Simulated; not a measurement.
# NbO3K, PBE0: a self-consistent calculation at fixed positions

Program: an electronic-structure code (development build), plane waves with its own PAW datasets. The cell is strained, with displaced atoms. It was generated, and needn't be a real material.

## Input

Lengths are in Å, energies in eV and positions fractional. Keys for the starting density, mixing and convergence are left out.

```yaml
crystal:
  lattice:
    - [3.986695, -0.05599, -0.083202]
    - [-0.05599, 3.973219, 0.031875]
    - [-0.084597, 0.032409, 4.057704]
  atoms:
    - { symbol: Nb, position: [0.489527, 0.512885, 0.497602] }
    - { symbol: O, position: [0.529732, 0.473405, 0.054634] }
    - { symbol: K, position: [0.994652, 0.002452, 0.026761] }
    - { symbol: O, position: [0.48813, 0.007251, 0.54326] }
    - { symbol: O, position: [0.011053, 0.495783, 0.533406] }
kpoints:
  mp_grid: { grid: [3, 3, 3], shift: [0, 0, 0] }
magnetization:
  spin_polarized: false
scf:
  occupations: { method: fermi_dirac }
hamiltonian:
  pseudopotentials: { kind: paw }
  xc: pbe0
basis:
  ecutwfc: 420
```

## Result

The hybrid ran on the mesh above. Its free energy and density were then corrected to a 5×5×5 mesh, by adding the change that a PBE run showed between the two meshes.

- Free energy: -7799.8852 eV per cell, -1559.9770 eV per atom (its zero depends on the PAW datasets)
- Valence electrons: 40
- k-points at the start of the run: 14
- Spin: not polarised

Electrons near each atom are the smooth valence density's integral over a sphere (radii in Å: Nb 1.40, O 0.95, K 1.40). The spheres may overlap, only waves up to 11 Å⁻¹ are summed, and the values aren't ionic charges.

| Atom | Electrons |
|---|---|
| Nb 1 | 12.04 |
| O 2 | 5.81 |
| K 3 | 7.93 |
| O 4 | 5.80 |
| O 5 | 5.80 |

Long-wave Fourier components of the smooth valence density, as the integral over the cell of the density times exp(-iG·r), in electrons:

| h k l | d, Å | Re | Im |
|---|---|---|---|
| 0 0 1 | 4.055 | -7.52 | -0.49 |
| 1 0 0 | 3.983 | -7.19 | -0.15 |
| 0 1 0 | 3.972 | -7.19 | -0.66 |
| 1 0 -1 | 2.902 | 6.48 | 1.47 |
| 0 1 1 | 2.859 | 6.75 | 0.10 |
| 1 -1 0 | 2.852 | 6.30 | -0.45 |
| 0 1 -1 | 2.816 | 6.99 | -2.01 |
| 1 0 1 | 2.784 | 7.07 | 2.46 |
| 1 1 0 | 2.774 | 6.37 | -0.01 |
| 1 -1 -1 | 2.378 | 9.92 | 2.04 |
| 1 1 -1 | 2.309 | 9.47 | 3.70 |
| 1 -1 1 | 2.290 | 8.82 | -5.20 |
| 1 1 1 | 2.270 | 9.24 | -3.62 |
| 0 0 2 | 2.027 | 14.6 | -5.78 |

This state isn't known to be the ground state.
